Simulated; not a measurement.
# HgP2O6, PBE: a self-consistent calculation at fixed positions

Program: an electronic-structure code (development build), plane waves with its own PAW datasets. The cell is a known structure type with other elements put in, then strained and with its atoms displaced. It was generated, and needn't be a real material.

## Input

Lengths are in Å, energies in eV and positions fractional. Keys for the starting density, mixing and convergence are left out.

```yaml
crystal:
  lattice:
    - [4.858824, 0.043208, 0.012825]
    - [-2.391993, 4.122799, -0.011613]
    - [0.013182, -0.006173, 4.76758]
  atoms:
    - { symbol: Hg, position: [0.00647, 0.00462, 0.002336] }
    - { symbol: P, position: [0.345767, 0.675172, 0.47573] }
    - { symbol: P, position: [0.670487, 0.325067, 0.495859] }
    - { symbol: O, position: [0.362474, 0.994326, 0.31564] }
    - { symbol: O, position: [0.027088, 0.391924, 0.292761] }
    - { symbol: O, position: [0.619669, 0.613842, 0.296376] }
    - { symbol: O, position: [0.012616, 0.616112, 0.744892] }
    - { symbol: O, position: [0.611555, 0.017572, 0.689899] }
    - { symbol: O, position: [0.398901, 0.396114, 0.701124] }
kpoints:
  mp_grid: { grid: [4, 4, 4], shift: [0.5, 0.5, 0.0] }
magnetization:
  spin_polarized: false
scf:
  occupations: { method: fermi_dirac }
  lower_state_search: "off"
hamiltonian:
  pseudopotentials: { kind: paw }
  xc: pbe
basis:
  ecutwfc: 420
```

## Result

- Free energy: -18726.5035 eV per cell, -2080.7226 eV per atom (its zero depends on the PAW datasets)
- Energy extrapolated to zero smearing: -18726.5035 eV per cell
- Valence electrons: 66
- k-points at the start of the run: 32
- Spin: not polarised

Electrons near each atom are the smooth valence density's integral over a sphere (radii in Å: Hg 1.40, P 1.39, O 0.95). The spheres may overlap, only waves up to 11 Å⁻¹ are summed, and the values aren't ionic charges.

| Atom | Electrons |
|---|---|
| Hg 1 | 18.47 |
| P 2 | 7.47 |
| P 3 | 7.18 |
| O 4 | 5.88 |
| O 5 | 5.79 |
| O 6 | 5.82 |
| O 7 | 5.63 |
| O 8 | 5.88 |
| O 9 | 5.76 |

Long-wave Fourier components of the smooth valence density, as its integral over the cell times exp(-iG·r), in electrons:

| h k l | d, Å | Re | Im |
|---|---|---|---|
| 0 0 1 | 4.768 | 1.43 | -0.36 |
| 1 0 0 | 4.224 | 7.67 | -1.93 |
| 1 -1 0 | 4.159 | 7.70 | -0.52 |
| 0 1 0 | 4.144 | 7.38 | -0.37 |
| 1 0 1 | 3.167 | 17.0 | -0.85 |
| 1 0 -1 | 3.156 | 18.8 | 0.51 |
| 1 -1 1 | 3.143 | 16.2 | -2.06 |
| 0 1 -1 | 3.132 | 13.4 | 0.58 |
| 1 -1 -1 | 3.125 | 14.7 | 0.95 |
| 0 1 1 | 3.123 | 14.5 | 0.22 |
| 2 -1 0 | 2.429 | 1.47 | 1.16 |
| 1 1 0 | 2.420 | 2.31 | -0.26 |
| 0 0 2 | 2.384 | -6.51 | 1.64 |
| 1 -2 0 | 2.383 | 0.58 | -0.97 |

This state isn't known to be the ground state.
